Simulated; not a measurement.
# Co2S2Tl, a composed functional: a self-consistent calculation at fixed positions

Program: an electronic-structure code (development build), plane waves with its own PAW datasets. The cell is a crystal's, with a point defect. It was generated, and needn't be a real material.

## Input

Lengths are in Å, energies in eV and positions fractional. Keys for the starting density, mixing and convergence are left out.

```yaml
crystal:
  lattice:
    - [0.040131, 3.803334, -0.002389]
    - [3.769385, 0.040131, 0.048923]
    - [1.820043, 1.925869, -6.513946]
  atoms:
    - { symbol: Co, position: [0.335464, 0.370729, 0.319762] }
    - { symbol: S, position: [0.689878, 0.650828, 0.676104] }
    - { symbol: Tl, position: [0.000612, 0.994454, 0.988668] }
    - { symbol: S, position: [0.692161, 0.181798, 0.528523] }
    - { symbol: Co, position: [0.252344, 0.716352, 0.523788] }
kpoints:
  mp_grid: { grid: [5, 5, 3], shift: [0.0, 0.0, 0.0] }
magnetization:
  spin_polarized: false
scf:
  occupations: { method: fermi_dirac, width: 0.0979 }
  lower_state_search: "off"
hamiltonian:
  pseudopotentials: { kind: paw }
  xc: { exchange: rpw86, correlation: pbe }
basis:
  ecutwfc: 420
```

## Result

- Free energy: -23660.5676 eV per cell, -4732.1135 eV per atom (its zero depends on the PAW datasets)
- Energy extrapolated to zero smearing: -23660.4572 eV per cell
- Valence electrons: 59
- k-points at the start of the run: 38
- Spin: not polarised

Electrons near each atom are the smooth valence density's integral over a sphere (radii in Å: Co 1.39, S 1.32, Tl 1.40). The spheres may overlap, only waves up to 11 Å⁻¹ are summed, and the values aren't ionic charges.

| Atom | Electrons |
|---|---|
| Co 1 | 16.69 |
| S 2 | 5.90 |
| Tl 3 | 11.15 |
| S 4 | 5.78 |
| Co 5 | 17.28 |

Long-wave Fourier components of the smooth valence density, as the integral over the cell of the density times exp(-iG·r), in electrons:

| h k l | d, Å | Re | Im |
|---|---|---|---|
| 0 0 1 | 6.536 | -18.4 | -5.86 |
| 1 0 1 | 3.653 | 1.15 | 19.7 |
| 1 0 0 | 3.650 | -1.42 | -19.4 |
| 0 1 0 | 3.646 | -4.68 | 3.47 |
| 0 1 1 | 3.596 | 1.64 | 0.17 |
| 0 0 2 | 3.268 | 12.6 | 3.99 |
| 0 1 -1 | 2.887 | 23.7 | -13.2 |
| 1 0 2 | 2.867 | 17.2 | -7.24 |
| 1 0 -1 | 2.863 | 20.6 | 8.32 |
| 0 1 2 | 2.814 | 22.0 | 10.1 |
| 1 1 1 | 2.705 | 6.26 | -3.39 |
| 1 -1 0 | 2.648 | 5.88 | 4.66 |
| 1 1 0 | 2.515 | 13.9 | 13.1 |
| 1 1 2 | 2.484 | 11.2 | -7.11 |

This state isn't known to be the ground state. Spin polarisation was switched off, and a magnetic state may lie much lower.
